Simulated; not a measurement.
# Cu2La2Se2O2, PBE: a self-consistent calculation at fixed positions

Program: an electronic-structure code (development build), plane waves with its own PAW datasets. The cell matches entry 1532344 of the Crystallography Open Database, at 1.015 times its volume per atom.

## Input

Lengths are in Å, energies in eV and positions fractional. Keys for the starting density, mixing and convergence are left out.

```yaml
crystal:
  lattice:
    - [4.086784, 0.0, 0.0]
    - [0.0, 4.086784, 0.0]
    - [0.0, 0.0, 8.840035]
  atoms:
    - { symbol: Cu, position: [0.25, 0.75, 0.5] }
    - { symbol: Cu, position: [0.75, 0.25, 0.5] }
    - { symbol: La, position: [0.25, 0.25, 0.1398] }
    - { symbol: La, position: [0.75, 0.75, 0.8602] }
    - { symbol: Se, position: [0.25, 0.25, 0.6698] }
    - { symbol: Se, position: [0.75, 0.75, 0.3302] }
    - { symbol: O, position: [0.25, 0.75, 0.0] }
    - { symbol: O, position: [0.75, 0.25, 0.0] }
kpoints:
  mp_grid: { grid: [5, 5, 2], shift: [0.5, 0.5, 0.0] }
magnetization:
  spin_polarized: false
scf:
  occupations: { method: fermi_dirac }
  lower_state_search: "off"
hamiltonian:
  pseudopotentials: { kind: paw }
  xc: pbe
basis:
  ecutwfc: 420
```

## Result

- Free energy: -37834.6736 eV per cell, -4729.3342 eV per atom (its zero depends on the PAW datasets)
- Energy extrapolated to zero smearing: -37834.6736 eV per cell
- Valence electrons: 104
- k-points at the start of the run: 12
- Spin: not polarised

Electrons near each atom are the smooth valence density's integral over a sphere (radii in Å: Cu 1.40, La 1.40, Se 1.40, O 0.95). The spheres may overlap, only waves up to 11 Å⁻¹ are summed, and the values aren't ionic charges.

| Atom | Electrons |
|---|---|
| Cu 1 | 18.46 |
| Cu 2 | 18.46 |
| La 3 | 8.28 |
| La 4 | 8.28 |
| Se 5 | 15.16 |
| Se 6 | 15.16 |
| O 7 | 5.71 |
| O 8 | 5.71 |

Long-wave Fourier components of the smooth valence density, as its integral over the cell times exp(-iG·r), in electrons:

| h k l | d, Å | Re | Im |
|---|---|---|---|
| 0 0 1 | 8.840 | -27.4 | 0.00 |
| 0 0 2 | 4.420 | 27.5 | 0.00 |
| 0 1 1 | 3.710 | 13.1 | 0.00 |
| 0 1 -1 | 3.710 | -13.1 | 0.00 |
| 1 0 1 | 3.710 | 13.1 | 0.00 |
| 1 0 -1 | 3.710 | -13.1 | 0.00 |
| 0 1 2 | 3.001 | -26.4 | 0.00 |
| 0 1 -2 | 3.001 | 26.4 | 0.00 |
| 1 0 2 | 3.001 | -26.4 | 0.00 |
| 1 0 -2 | 3.001 | 26.4 | 0.00 |
| 0 0 3 | 2.947 | -5.27 | 0.00 |
| 1 1 0 | 2.890 | 8.75 | 0.00 |
| 1 -1 0 | 2.890 | -8.75 | 0.00 |
| 1 1 1 | 2.747 | -13.9 | 0.00 |

This state isn't known to be the ground state.
